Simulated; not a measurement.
# Se4Ge4, a composed functional: a self-consistent calculation at fixed positions

Program: an electronic-structure code (development build), plane waves with its own PAW datasets. The cell is a known structure type with other elements put in, then strained and with its atoms displaced. It was generated, and needn't be a real material.

## Input

Lengths are in Å, energies in eV and positions fractional. Keys for the starting density, mixing and convergence are left out.

```yaml
crystal:
  lattice:
    - [7.341106, -0.038513, -0.005002]
    - [-0.034405, 6.415425, 0.095103]
    - [-0.00278, 0.059154, 3.765496]
  atoms:
    - { symbol: Se, position: [0.2215, 0.021495, 0.14775] }
    - { symbol: Se, position: [0.80651, 0.982961, 0.769928] }
    - { symbol: Se, position: [0.680614, 0.47469, 0.77354] }
    - { symbol: Se, position: [0.291057, 0.515949, 0.311969] }
    - { symbol: Ge, position: [0.582894, 0.200266, 0.228908] }
    - { symbol: Ge, position: [0.401868, 0.810118, 0.729068] }
    - { symbol: Ge, position: [0.069015, 0.329723, 0.696715] }
    - { symbol: Ge, position: [0.860632, 0.648324, 0.249115] }
kpoints:
  mp_grid: { grid: [3, 3, 5], shift: [0.5, 0.5, 0.0] }
magnetization:
  spin_polarized: false
scf:
  occupations: { method: fermi_dirac }
  lower_state_search: "off"
hamiltonian:
  pseudopotentials: { kind: paw }
  xc: { exchange: r2scan, correlation: pbe }
basis:
  ecutwfc: 500
```

## Result

- Free energy: -39117.4358 eV per cell, -4889.6795 eV per atom (its zero depends on the PAW datasets)
- Energy extrapolated to zero smearing: -39117.4084 eV per cell
- Valence electrons: 120
- k-points at the start of the run: 23
- Spin: not polarised

Electrons near each atom are the smooth valence density's integral over a sphere (radii in Å: Se 1.40, Ge 1.40). The spheres may overlap, only waves up to 11 Å⁻¹ are summed, and the values aren't ionic charges.

| Atom | Electrons |
|---|---|
| Se 1 | 15.00 |
| Se 2 | 14.91 |
| Se 3 | 15.18 |
| Se 4 | 15.09 |
| Ge 5 | 12.53 |
| Ge 6 | 12.58 |
| Ge 7 | 12.56 |
| Ge 8 | 12.65 |

Long-wave Fourier components of the smooth valence density, as its integral over the cell times exp(-iG·r), in electrons:

| h k l | d, Å | Re | Im |
|---|---|---|---|
| 1 0 0 | 7.341 | -3.96 | 1.85 |
| 0 1 0 | 6.413 | -4.94 | -2.44 |
| 1 -1 0 | 4.855 | -0.44 | -1.54 |
| 1 1 0 | 4.804 | 0.36 | -5.07 |
| 0 0 1 | 3.764 | 2.61 | 2.56 |
| 2 0 0 | 3.670 | -25.3 | 3.60 |
| 1 0 -1 | 3.351 | 17.4 | 0.30 |
| 1 0 1 | 3.348 | -19.2 | 6.10 |
| 0 1 1 | 3.290 | 10.5 | 2.59 |
| 0 2 0 | 3.206 | 20.5 | 0.53 |
| 0 1 -1 | 3.204 | 14.1 | -4.63 |
| 2 -1 0 | 3.200 | 33.1 | 13.1 |
| 2 1 0 | 3.171 | -35.7 | -2.99 |
| 1 -1 -1 | 3.010 | 30.5 | -15.1 |

This state isn't known to be the ground state.
